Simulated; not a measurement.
# Mg2Sb2Ba, r2SCAN: a self-consistent calculation at fixed positions

Program: an electronic-structure code (development build), plane waves with its own PAW datasets. The cell is a crystal's, with a point defect. It was generated, and needn't be a real material.

## Input

Lengths are in Å, energies in eV and positions fractional. Keys for the starting density, mixing and convergence are left out.

```yaml
crystal:
  lattice:
    - [2.33488, 3.977202, -0.027026]
    - [-2.323903, 3.970865, 0.000449]
    - [-0.046654, -0.026056, 7.928646]
  atoms:
    - { symbol: Mg, position: [0.303731, 0.35598, 0.587563] }
    - { symbol: Mg, position: [0.648018, 0.758996, 0.361905] }
    - { symbol: Sb, position: [0.34839, 0.328982, 0.284132] }
    - { symbol: Ba, position: [0.638425, 0.711119, 0.770219] }
    - { symbol: Sb, position: [0.074043, 0.978608, 0.999504] }
kpoints:
  mp_grid: { grid: [5, 5, 3], shift: [0.0, 0.0, 0.0] }
magnetization:
  spin_polarized: false
scf:
  occupations: { method: fermi_dirac }
  lower_state_search: "off"
hamiltonian:
  pseudopotentials: { kind: paw }
  xc: r2scan
basis:
  ecutwfc: 500
```

## Result

- Free energy: -22812.9041 eV per cell, -4562.5808 eV per atom (its zero depends on the PAW datasets)
- Energy extrapolated to zero smearing: -22812.8714 eV per cell
- Valence electrons: 60
- k-points at the start of the run: 38
- Spin: not polarised

Electrons near each atom are the smooth valence density's integral over a sphere (radii in Å: Mg 1.40, Sb 1.40, Ba 1.40). The spheres may overlap, only waves up to 11 Å⁻¹ are summed, and the values aren't ionic charges.

| Atom | Electrons |
|---|---|
| Mg 1 | 9.17 |
| Mg 2 | 9.09 |
| Sb 3 | 13.28 |
| Ba 4 | 7.55 |
| Sb 5 | 13.12 |

Long-wave Fourier components of the smooth valence density, as its integral over the cell times exp(-iG·r), in electrons:

| h k l | d, Å | Re | Im |
|---|---|---|---|
| 0 0 1 | 7.928 | -2.02 | -7.33 |
| 1 0 0 | 4.024 | -7.28 | -11.0 |
| 0 1 0 | 4.014 | -0.04 | -1.47 |
| 1 1 0 | 3.974 | -8.33 | 4.39 |
| 0 0 2 | 3.964 | -1.54 | 6.86 |
| 1 0 -1 | 3.608 | 18.3 | -5.30 |
| 0 1 1 | 3.591 | 10.5 | 4.97 |
| 0 1 -1 | 3.572 | 18.9 | 3.20 |
| 1 0 1 | 3.569 | 12.0 | 4.92 |
| 1 1 -1 | 3.562 | 11.8 | -13.0 |
| 1 1 1 | 3.543 | 23.7 | -3.96 |
| 1 0 -2 | 2.843 | 22.3 | 0.84 |
| 0 1 2 | 2.830 | 1.50 | 3.81 |
| 1 1 -2 | 2.816 | 5.87 | 0.35 |

This state isn't known to be the ground state.
